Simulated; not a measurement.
# Mn4Sn4Ir4, r2SCAN: a self-consistent calculation at fixed positions

Program: an electronic-structure code (development build), plane waves with its own PAW datasets. The cell is strained, with displaced atoms. It was generated, and needn't be a real material.

## Input

Lengths are in Å, energies in eV and positions fractional. Keys for the starting density, mixing and convergence are left out.

```yaml
crystal:
  lattice:
    - [-3.183818, 3.125473, 6.080288]
    - [2.995745, -3.160802, 6.003915]
    - [3.158849, 3.212205, -0.05585]
  atoms:
    - { symbol: Mn, position: [0.004429, 0.999314, 0.011965] }
    - { symbol: Mn, position: [0.997287, 0.500673, 0.525165] }
    - { symbol: Mn, position: [0.500802, 0.99653, 0.52065] }
    - { symbol: Mn, position: [0.505251, 0.508384, 0.006943] }
    - { symbol: Sn, position: [0.128254, 0.131671, 0.482341] }
    - { symbol: Sn, position: [0.116379, 0.620581, 0.001508] }
    - { symbol: Sn, position: [0.638451, 0.119341, 0.995957] }
    - { symbol: Sn, position: [0.63077, 0.63112, 0.496748] }
    - { symbol: Ir, position: [0.232444, 0.275462, 0.002794] }
    - { symbol: Ir, position: [0.264777, 0.753294, 0.505597] }
    - { symbol: Ir, position: [0.751567, 0.249653, 0.501735] }
    - { symbol: Ir, position: [0.769434, 0.741172, 0.998478] }
kpoints:
  mp_grid: { grid: [3, 3, 4], shift: [0.0, 0.0, 0.5] }
magnetization:
  spin_polarized: false
scf:
  occupations: { method: methfessel_paxton, width: 0.1528 }
  lower_state_search: "off"
hamiltonian:
  pseudopotentials: { kind: paw }
  xc: r2scan
basis:
  ecutwfc: 500
```

## Result

- Free energy: -87551.8722 eV per cell, -7295.9893 eV per atom (its zero depends on the PAW datasets)
- Energy extrapolated to zero smearing: -87551.8704 eV per cell
- Valence electrons: 184
- k-points at the start of the run: 18
- Spin: not polarised

Electrons near each atom are the smooth valence density's integral over a sphere (radii in Å: Mn 1.40, Sn 1.40, Ir 1.40). The spheres may overlap, only waves up to 11 Å⁻¹ are summed, and the values aren't ionic charges.

| Atom | Electrons |
|---|---|
| Mn 1 | 14.22 |
| Mn 2 | 14.31 |
| Mn 3 | 14.22 |
| Mn 4 | 14.13 |
| Sn 5 | 12.55 |
| Sn 6 | 12.71 |
| Sn 7 | 12.49 |
| Sn 8 | 12.60 |
| Ir 9 | 15.91 |
| Ir 10 | 15.81 |
| Ir 11 | 15.85 |
| Ir 12 | 15.95 |

Long-wave Fourier components of the smooth valence density, as the integral over the cell of the density times exp(-iG·r), in electrons:

| h k l | d, Å | Re | Im |
|---|---|---|---|
| 1 0 0 | 7.181 | 3.70 | 1.76 |
| 0 1 0 | 7.059 | -2.90 | 1.37 |
| 1 1 0 | 6.040 | -2.14 | -1.94 |
| 0 0 1 | 4.503 | 0.26 | 1.39 |
| 1 -1 0 | 4.406 | -0.58 | 3.47 |
| 0 1 -1 | 3.847 | -1.77 | 1.60 |
| 1 0 -1 | 3.817 | 5.76 | 1.46 |
| 1 0 1 | 3.813 | 3.80 | -0.43 |
| 0 1 1 | 3.748 | -3.82 | -0.46 |
| 2 1 0 | 3.688 | -6.77 | 2.64 |
| 1 1 -1 | 3.656 | 1.20 | 43.5 |
| 1 2 0 | 3.638 | 4.92 | -0.18 |
| 2 0 0 | 3.591 | -1.58 | -35.5 |
| 1 1 1 | 3.567 | -1.29 | 34.9 |

This state isn't known to be the ground state. Spin polarisation was switched off, and a magnetic state may lie much lower.
